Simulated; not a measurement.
# Ru4O8, PBE: a self-consistent calculation at fixed positions

Program: an electronic-structure code (development build), plane waves with its own PAW datasets. The cell matches entry 2101931 of the Crystallography Open Database, at 0.988 times its volume per atom.

## Input

Lengths are in Å, energies in eV and positions fractional. Keys for the starting density, mixing and convergence are left out.

```yaml
crystal:
  lattice:
    - [4.46786623, 4.41628137, 0.0]
    - [4.46786623, -4.41628137, 0.0]
    - [0.0, 0.0, 3.08055219]
  atoms:
    - { symbol: Ru, position: [0.0, 0.0, 0.0] }
    - { symbol: Ru, position: [0.5, 0.5, 0.0] }
    - { symbol: Ru, position: [0.0, 0.5, 0.5] }
    - { symbol: Ru, position: [0.5, 0.0, 0.5] }
    - { symbol: O, position: [0.3053, 0.0048, 0.0] }
    - { symbol: O, position: [0.8053, 0.5048, 0.0] }
    - { symbol: O, position: [0.1947, 0.4952, 0.0] }
    - { symbol: O, position: [0.6947, 0.9952, 0.0] }
    - { symbol: O, position: [0.0048, 0.8053, 0.5] }
    - { symbol: O, position: [0.5048, 0.3053, 0.5] }
    - { symbol: O, position: [0.4952, 0.6947, 0.5] }
    - { symbol: O, position: [0.9952, 0.1947, 0.5] }
kpoints:
  mp_grid: { grid: [3, 3, 6], shift: [0.0, 0.0, 0.0] }
magnetization:
  spin_polarized: true
scf:
  occupations: { method: fermi_dirac }
hamiltonian:
  pseudopotentials: { kind: paw }
  xc: pbe
basis:
  ecutwfc: 420
```

## Result

- Free energy: -28046.5815 eV per cell, -2337.2151 eV per atom (its zero depends on the PAW datasets)
- Energy extrapolated to zero smearing: -28046.4498 eV per cell
- Valence electrons: 112
- k-points at the start of the run: 16
- Spin: collinear, with every site's spin moment under 0.01 μB

Electrons near each atom are the smooth valence density's integral over a sphere (radii in Å: Ru 1.40, O 0.95). The spheres may overlap, only waves up to 11 Å⁻¹ are summed, and the values aren't ionic charges.

| Atom | Electrons |
|---|---|
| Ru 1 | 16.03 |
| Ru 2 | 16.03 |
| Ru 3 | 16.03 |
| Ru 4 | 16.03 |
| O 5 | 5.77 |
| O 6 | 5.77 |
| O 7 | 5.77 |
| O 8 | 5.77 |
| O 9 | 5.77 |
| O 10 | 5.77 |
| O 11 | 5.77 |
| O 12 | 5.77 |

Long-wave Fourier components of the smooth valence density, as its integral over the cell times exp(-iG·r), in electrons:

| h k l | d, Å | Re | Im |
|---|---|---|---|
| 0 2 0 | 3.141 | 43.6 | 0.00 |
| 2 0 0 | 3.141 | 43.6 | 0.00 |
| 1 1 1 | 2.536 | 20.6 | 0.00 |
| 1 1 -1 | 2.536 | 20.6 | 0.00 |
| 1 -1 1 | 2.527 | 22.3 | 0.00 |
| 1 -1 -1 | 2.527 | 22.3 | 0.00 |
| 2 2 0 | 2.234 | 7.49 | 0.00 |
| 2 -2 0 | 2.208 | 5.21 | 0.00 |
| 0 2 1 | 2.199 | 23.7 | 0.00 |
| 0 2 -1 | 2.199 | 23.7 | 0.00 |
| 2 0 1 | 2.199 | -23.7 | 0.00 |
| 2 0 -1 | 2.199 | -23.7 | 0.00 |
| 1 3 0 | 1.993 | -15.7 | 0.00 |
| 3 1 0 | 1.993 | 15.7 | 0.00 |

This state isn't known to be the ground state.
